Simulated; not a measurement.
# O8Fe2H2, a composed functional: a self-consistent calculation at fixed positions

Program: an electronic-structure code (development build), plane waves with its own PAW datasets. The cell is a known structure type with other elements put in, at an estimated volume. It was generated, and needn't be a real material.

## Input

Lengths are in Å, energies in eV and positions fractional. Keys for the starting density, mixing and convergence are left out.

```yaml
crystal:
  lattice:
    - [4.21083958, 0.0, 0.0]
    - [0.0, 5.03455174, 0.0]
    - [-0.11181208, 0.0, 4.4944248]
  atoms:
    - { symbol: O, position: [0.23977, 0.11908, 0.59863] }
    - { symbol: O, position: [0.76023, 0.11908, 0.90137] }
    - { symbol: O, position: [0.76023, 0.88092, 0.40137] }
    - { symbol: O, position: [0.23977, 0.88092, 0.09863] }
    - { symbol: O, position: [0.28482, 0.39701, 0.06319] }
    - { symbol: O, position: [0.71518, 0.39701, 0.43681] }
    - { symbol: O, position: [0.71518, 0.60299, 0.93681] }
    - { symbol: O, position: [0.28482, 0.60299, 0.56319] }
    - { symbol: Fe, position: [0.5, 0.67397, 0.25] }
    - { symbol: Fe, position: [0.5, 0.32603, 0.75] }
    - { symbol: H, position: [0.0, 0.17845, 0.25] }
    - { symbol: H, position: [0.0, 0.82155, 0.75] }
kpoints:
  mp_grid: { grid: [4, 4, 4], shift: [0.0, 0.0, 0.0] }
magnetization:
  spin_polarized: false
scf:
  occupations: { method: fermi_dirac }
  lower_state_search: "off"
hamiltonian:
  pseudopotentials: { kind: paw }
  xc: { exchange: { rpbe: 0.21, pbe: 0.79 }, correlation: lyp }
basis:
  ecutwfc: 420
```

## Result

- Free energy: -13523.8458 eV per cell, -1126.9871 eV per atom (its zero depends on the PAW datasets)
- Energy extrapolated to zero smearing: -13523.7406 eV per cell
- Valence electrons: 82
- k-points at the start of the run: 30
- Spin: not polarised

Electrons near each atom are the smooth valence density's integral over a sphere (radii in Å: O 0.95, Fe 1.40, H 0.66). The spheres may overlap, only waves up to 11 Å⁻¹ are summed, and the values aren't ionic charges.

| Atom | Electrons |
|---|---|
| O 1 | 5.55 |
| O 2 | 5.55 |
| O 3 | 5.55 |
| O 4 | 5.55 |
| O 5 | 5.65 |
| O 6 | 5.65 |
| O 7 | 5.65 |
| O 8 | 5.65 |
| Fe 9 | 19.28 |
| Fe 10 | 19.28 |
| H 11 | 0.34 |
| H 12 | 0.34 |

Long-wave Fourier components of the smooth valence density, as its integral over the cell times exp(-iG·r), in electrons:

| h k l | d, Å | Re | Im |
|---|---|---|---|
| 0 1 0 | 5.035 | -13.4 | 0.00 |
| 1 0 0 | 4.210 | -27.8 | 0.00 |
| 0 1 1 | 3.353 | 23.1 | 0.00 |
| 0 1 -1 | 3.353 | -23.1 | 0.00 |
| 1 1 0 | 3.229 | 15.1 | 0.00 |
| 1 -1 0 | 3.229 | 15.1 | 0.00 |
| 1 1 -1 | 2.647 | 18.0 | 0.00 |
| 1 -1 -1 | 2.647 | -18.0 | 0.00 |
| 1 1 1 | 2.599 | -17.6 | 0.00 |
| 1 -1 1 | 2.599 | 17.6 | 0.00 |
| 0 2 0 | 2.517 | -6.76 | 0.00 |
| 0 0 2 | 2.247 | -4.84 | 0.00 |
| 0 2 1 | 2.196 | -2.49 | 0.00 |
| 0 2 -1 | 2.196 | 2.49 | 0.00 |

This state isn't known to be the ground state.
